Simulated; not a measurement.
# SmNi, PBE: a self-consistent calculation at fixed positions

Program: an electronic-structure code (development build), plane waves with its own PAW datasets. The cell is a known structure type with other elements put in, at an estimated volume. It was generated, and needn't be a real material.

## Input

Lengths are in Å, energies in eV and positions fractional. Keys for the starting density, mixing and convergence are left out.

```yaml
crystal:
  lattice:
    - [3.402918, 0.0, 0.0]
    - [0.0, 3.402918, 0.0]
    - [0.0, 0.0, 3.402918]
  atoms:
    - { symbol: Sm, position: [0.5, 0.5, 0.5] }
    - { symbol: Ni, position: [0.0, 0.0, 0.0] }
kpoints:
  mp_grid: { grid: [5, 5, 5], shift: [0.0, 0.0, 0.0] }
magnetization:
  spin_polarized: false
scf:
  occupations: { method: fermi_dirac }
  lower_state_search: "off"
hamiltonian:
  pseudopotentials: { kind: paw }
  xc: pbe
basis:
  ecutwfc: 420
```

## Result

- Free energy: -14080.3873 eV per cell, -7040.1936 eV per atom (its zero depends on the PAW datasets)
- Energy extrapolated to zero smearing: -14080.0196 eV per cell
- Valence electrons: 34
- k-points at the start of the run: 10
- Spin: not polarised

Electrons near each atom are the smooth valence density's integral over a sphere (radii in Å: Sm 1.40, Ni 1.38). The spheres may overlap, only waves up to 11 Å⁻¹ are summed, and the values aren't ionic charges.

| Atom | Electrons |
|---|---|
| Sm 1 | 13.76 |
| Ni 2 | 17.52 |

Long-wave Fourier components of the smooth valence density, as the integral over the cell of the density times exp(-iG·r), in electrons:

| h k l | d, Å | Re | Im |
|---|---|---|---|
| 0 0 1 | 3.403 | 4.73 | 0.00 |
| 0 1 0 | 3.403 | 4.73 | 0.00 |
| 1 0 0 | 3.403 | 4.73 | 0.00 |
| 0 1 1 | 2.406 | 18.7 | 0.00 |
| 0 1 -1 | 2.406 | 18.7 | 0.00 |
| 1 0 1 | 2.406 | 18.7 | 0.00 |
| 1 0 -1 | 2.406 | 18.7 | 0.00 |
| 1 1 0 | 2.406 | 18.7 | 0.00 |
| 1 -1 0 | 2.406 | 18.7 | 0.00 |
| 1 1 1 | 1.965 | 5.30 | 0.00 |
| 1 1 -1 | 1.965 | 5.30 | 0.00 |
| 1 -1 1 | 1.965 | 5.30 | 0.00 |
| 1 -1 -1 | 1.965 | 5.30 | 0.00 |
| 0 0 2 | 1.702 | 12.6 | 0.00 |

This state isn't known to be the ground state. Spin polarisation was switched off, and a magnetic state may lie much lower.
